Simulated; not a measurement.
# HfLi2F6, B3LYP: a self-consistent calculation at fixed positions

Program: an electronic-structure code (development build), plane waves with its own PAW datasets. The cell is strained, with displaced atoms. It was generated, and needn't be a real material.

## Input

Lengths are in Å, energies in eV and positions fractional. Keys for the starting density, mixing and convergence are left out.

```yaml
crystal:
  lattice:
    - [2.455943, 4.241364, -0.014856]
    - [-2.444091, 4.234522, -0.032498]
    - [0.016473, -0.025527, 4.59637]
  atoms:
    - { symbol: Hf, position: [0.985139, 0.005449, 0.002655] }
    - { symbol: Li, position: [0.335132, 0.329099, 0.502579] }
    - { symbol: Li, position: [0.668804, 0.670022, 0.505356] }
    - { symbol: F, position: [0.002153, 0.339545, 0.250196] }
    - { symbol: F, position: [0.670953, 0.001517, 0.253553] }
    - { symbol: F, position: [0.336396, 0.66723, 0.259623] }
    - { symbol: F, position: [0.682048, 0.328324, 0.73485] }
    - { symbol: F, position: [0.332488, 0.992536, 0.745147] }
    - { symbol: F, position: [0.99999, 0.681242, 0.744891] }
kpoints:
  mp_grid: { grid: [3, 3, 2], shift: [0, 0, 0] }
magnetization:
  spin_polarized: false
scf:
  occupations: { method: fermi_dirac, width: 0.0684 }
hamiltonian:
  pseudopotentials: { kind: paw }
  xc: b3lyp
basis:
  ecutwfc: 420
```

## Result

The hybrid ran on the mesh above. Its free energy and density were then corrected to a 4×4×4 mesh, by adding the change that a BLYP run showed between the two meshes.

- Free energy: -21025.3165 eV per cell, -2336.1463 eV per atom (its zero depends on the PAW datasets)
- Valence electrons: 74
- k-points at the start of the run: 10
- Spin: not polarised

Electrons near each atom are the smooth valence density's integral over a sphere (radii in Å: Hf 1.40, Li 1.40, F 0.96). The spheres may overlap, only waves up to 11 Å⁻¹ are summed, and the values aren't ionic charges.

| Atom | Electrons |
|---|---|
| Hf 1 | 24.51 |
| Li 2 | 3.61 |
| Li 3 | 3.74 |
| F 4 | 6.80 |
| F 5 | 6.83 |
| F 6 | 6.79 |
| F 7 | 6.81 |
| F 8 | 6.80 |
| F 9 | 6.83 |

Long-wave Fourier components of the smooth valence density, as its integral over the cell times exp(-iG·r), in electrons:

| h k l | d, Å | Re | Im |
|---|---|---|---|
| 0 0 1 | 4.596 | 15.0 | -0.27 |
| 1 0 0 | 4.247 | 18.8 | 2.21 |
| 1 1 0 | 4.238 | 18.8 | 1.02 |
| 0 1 0 | 4.237 | 18.8 | -0.15 |
| 0 1 -1 | 3.134 | 20.1 | -1.07 |
| 1 1 -1 | 3.133 | 18.5 | 0.55 |
| 1 0 1 | 3.120 | 19.7 | 1.60 |
| 1 0 -1 | 3.118 | 20.0 | 1.35 |
| 1 1 1 | 3.098 | 19.3 | 1.36 |
| 0 1 1 | 3.097 | 19.2 | -0.10 |
| 2 1 0 | 2.450 | 3.72 | 3.04 |
| 1 -1 0 | 2.450 | 3.37 | 2.13 |
| 1 2 0 | 2.445 | 3.99 | 1.11 |
| 0 0 2 | 2.298 | -10.2 | -1.31 |

This state isn't known to be the ground state.
